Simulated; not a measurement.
# Cu2AlKTe2, a composed functional: a self-consistent calculation at fixed positions

Program: an electronic-structure code (development build), plane waves with its own PAW datasets. The cell is a crystal's, with a point defect. It was generated, and needn't be a real material.

## Input

Lengths are in Å, energies in eV and positions fractional. Keys for the starting density, mixing and convergence are left out.

```yaml
crystal:
  lattice:
    - [2.109551, 3.70383, -0.012743]
    - [-2.116949, 3.708101, -0.021907]
    - [0.020445, -0.044631, 9.588086]
  atoms:
    - { symbol: Cu, position: [0.333831, 0.335815, 0.74223] }
    - { symbol: Cu, position: [0.629966, 0.697822, 0.248532] }
    - { symbol: Al, position: [0.011548, 0.985454, 0.002439] }
    - { symbol: K, position: [0.974485, 0.024031, 0.489132] }
    - { symbol: Te, position: [0.271625, 0.397819, 0.259162] }
    - { symbol: Te, position: [0.665069, 0.648292, 0.750106] }
kpoints:
  mp_grid: { grid: [3, 3, 1], shift: [0, 0, 0] }
magnetization:
  spin_polarized: false
scf:
  occupations: { method: fermi_dirac }
hamiltonian:
  pseudopotentials: { kind: paw }
  xc:
    exchange: hjs_pbesol
    correlation: pbesol
    exx: { coeff: 0.17, omega: 0.227 }
basis:
  ecutwfc: 420
```

## Result

The hybrid ran on the mesh above. Its free energy and density were then corrected to a 5×5×2 mesh, by adding the change that a PBEsol run showed between the two meshes.

- Free energy: -29077.2889 eV per cell, -4846.2148 eV per atom (its zero depends on the PAW datasets)
- Valence electrons: 82
- k-points at the start of the run: 5
- Spin: not polarised

Electrons near each atom are the smooth valence density's integral over a sphere (radii in Å: Cu 1.40, Al 1.40, K 1.40, Te 1.40). The spheres may overlap, only waves up to 11 Å⁻¹ are summed, and the values aren't ionic charges.

| Atom | Electrons |
|---|---|
| Cu 1 | 18.75 |
| Cu 2 | 18.77 |
| Al 3 | 1.54 |
| K 4 | 7.87 |
| Te 5 | 14.35 |
| Te 6 | 14.31 |

Long-wave Fourier components of the smooth valence density, as its integral over the cell times exp(-iG·r), in electrons:

| h k l | d, Å | Re | Im |
|---|---|---|---|
| 0 0 1 | 9.588 | -7.37 | -0.59 |
| 0 0 2 | 4.794 | -51.0 | 0.40 |
| 1 1 0 | 3.706 | -17.9 | -0.56 |
| 0 1 0 | 3.675 | -21.9 | 2.81 |
| 1 0 0 | 3.668 | -19.1 | -2.68 |
| 1 1 -1 | 3.467 | 3.89 | -1.78 |
| 1 1 1 | 3.446 | -12.5 | -0.95 |
| 0 1 -1 | 3.441 | -17.1 | 3.24 |
| 1 0 -1 | 3.427 | -9.67 | 1.93 |
| 1 0 1 | 3.425 | 0.75 | -1.07 |
| 0 1 1 | 3.422 | 9.08 | 0.84 |
| 0 0 3 | 3.196 | -1.07 | -1.10 |
| 1 1 -2 | 2.945 | 27.0 | -0.23 |
| 0 1 -2 | 2.928 | 30.3 | -4.55 |

This state isn't known to be the ground state.
